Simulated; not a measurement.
# Li3Rh, r2SCAN: a self-consistent calculation at fixed positions

Program: an electronic-structure code (development build), plane waves with its own PAW datasets. The cell is a known structure type with other elements put in, at an estimated volume. It was generated, and needn't be a real material.

## Input

Lengths are in Å, energies in eV and positions fractional. Keys for the starting density, mixing and convergence are left out.

```yaml
crystal:
  lattice:
    - [0.0, 3.038012, 3.038012]
    - [3.038012, 0.0, 3.038012]
    - [3.038012, 3.038012, 0.0]
  atoms:
    - { symbol: Li, position: [0.5, 0.5, 0.5] }
    - { symbol: Li, position: [0.25, 0.25, 0.25] }
    - { symbol: Li, position: [0.75, 0.75, 0.75] }
    - { symbol: Rh, position: [0.0, 0.0, 0.0] }
kpoints:
  mp_grid: { grid: [5, 5, 5], shift: [0.0, 0.0, 0.0] }
magnetization:
  spin_polarized: false
scf:
  occupations: { method: cold, width: 0.2652 }
  lower_state_search: "off"
hamiltonian:
  pseudopotentials: { kind: paw }
  xc: r2scan
basis:
  ecutwfc: 500
```

## Result

- Free energy: -7030.7155 eV per cell, -1757.6789 eV per atom (its zero depends on the PAW datasets)
- Energy extrapolated to zero smearing: -7030.7155 eV per cell
- Valence electrons: 26
- k-points at the start of the run: 10
- Spin: not polarised

Electrons near each atom are the smooth valence density's integral over a sphere (radii in Å: Li 1.40, Rh 1.40). The spheres may overlap, only waves up to 11 Å⁻¹ are summed, and the values aren't ionic charges.

| Atom | Electrons |
|---|---|
| Li 1 | 2.71 |
| Li 2 | 2.94 |
| Li 3 | 2.94 |
| Rh 4 | 16.15 |

Long-wave Fourier components of the smooth valence density, as its integral over the cell times exp(-iG·r), in electrons:

| h k l | d, Å | Re | Im |
|---|---|---|---|
| 0 0 1 | 3.508 | 10.1 | 0.00 |
| 0 1 0 | 3.508 | 10.1 | 0.00 |
| 1 0 0 | 3.508 | 10.1 | 0.00 |
| 1 1 1 | 3.508 | 10.1 | 0.00 |
| 0 1 1 | 3.038 | 8.97 | 0.00 |
| 1 0 1 | 3.038 | 8.97 | 0.00 |
| 1 1 0 | 3.038 | 8.97 | 0.00 |
| 0 1 -1 | 2.148 | 12.0 | 0.00 |
| 1 0 -1 | 2.148 | 12.0 | 0.00 |
| 1 1 2 | 2.148 | 12.0 | 0.00 |
| 1 -1 0 | 2.148 | 12.0 | 0.00 |
| 1 2 1 | 2.148 | 12.0 | 0.00 |
| 2 1 1 | 2.148 | 12.0 | 0.00 |
| 0 1 2 | 1.832 | 4.36 | 0.00 |

This state isn't known to be the ground state.
